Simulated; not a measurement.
# B4Ir4Al2, r2SCAN: a self-consistent calculation at fixed positions

Program: an electronic-structure code (development build), plane waves with its own PAW datasets. The cell is a known structure type with other elements put in, at an estimated volume. It was generated, and needn't be a real material.

## Input

Lengths are in Å, energies in eV and positions fractional. Keys for the starting density, mixing and convergence are left out.

```yaml
crystal:
  lattice:
    - [0.0, 4.35522, 2.765002]
    - [0.0, -4.35522, 2.765002]
    - [5.046823, 0.0, -2.765002]
  atoms:
    - { symbol: B, position: [0.3202, 0.6798, 0.0] }
    - { symbol: B, position: [0.6798, 0.3202, 0.0] }
    - { symbol: B, position: [0.4298, 0.5702, 0.5] }
    - { symbol: B, position: [0.0702, 0.9298, 0.5] }
    - { symbol: Ir, position: [0.371, 0.371, 0.742] }
    - { symbol: Ir, position: [0.629, 0.629, 0.258] }
    - { symbol: Ir, position: [0.379, 0.879, 0.758] }
    - { symbol: Ir, position: [0.121, 0.621, 0.242] }
    - { symbol: Al, position: [0.0, 0.0, 0.0] }
    - { symbol: Al, position: [0.75, 0.25, 0.5] }
kpoints:
  mp_grid: { grid: [4, 4, 4], shift: [0.0, 0.0, 0.5] }
magnetization:
  spin_polarized: false
scf:
  occupations: { method: fermi_dirac }
  lower_state_search: "off"
hamiltonian:
  pseudopotentials: { kind: paw }
  xc: r2scan
basis:
  ecutwfc: 500
```

## Result

- Free energy: -49501.2024 eV per cell, -4950.1202 eV per atom (its zero depends on the PAW datasets)
- Energy extrapolated to zero smearing: -49501.1571 eV per cell
- Valence electrons: 86
- k-points at the start of the run: 15
- Spin: not polarised

Electrons near each atom are the smooth valence density's integral over a sphere (radii in Å: B 1.15, Ir 1.40, Al 1.40). The spheres may overlap, only waves up to 11 Å⁻¹ are summed, and the values aren't ionic charges.

| Atom | Electrons |
|---|---|
| B 1 | 3.79 |
| B 2 | 3.79 |
| B 3 | 3.79 |
| B 4 | 3.79 |
| Ir 5 | 17.02 |
| Ir 6 | 17.02 |
| Ir 7 | 17.02 |
| Ir 8 | 17.02 |
| Al 9 | 1.79 |
| Al 10 | 1.79 |

Long-wave Fourier components of the smooth valence density, as its integral over the cell times exp(-iG·r), in electrons:

| h k l | d, Å | Re | Im |
|---|---|---|---|
| 0 1 0 | 4.237 | -18.2 | 18.2 |
| 0 1 -1 | 4.237 | -18.2 | -18.2 |
| 1 0 0 | 4.237 | -18.2 | -18.2 |
| 1 0 -1 | 4.237 | -18.2 | 18.2 |
| 1 -1 1 | 3.297 | -5.23 | 0.00 |
| 1 -1 -1 | 3.297 | -5.23 | 0.00 |
| 0 1 1 | 2.730 | 13.0 | 13.0 |
| 0 1 -2 | 2.730 | 13.0 | -13.0 |
| 1 0 1 | 2.730 | 13.0 | -13.0 |
| 1 0 -2 | 2.730 | 13.0 | 13.0 |
| 0 0 2 | 2.523 | -28.2 | 0.00 |
| 1 -2 0 | 2.491 | -9.22 | 9.22 |
| 1 -2 1 | 2.491 | -9.22 | -9.22 |
| 2 -1 0 | 2.491 | -9.22 | 9.22 |

This state isn't known to be the ground state.
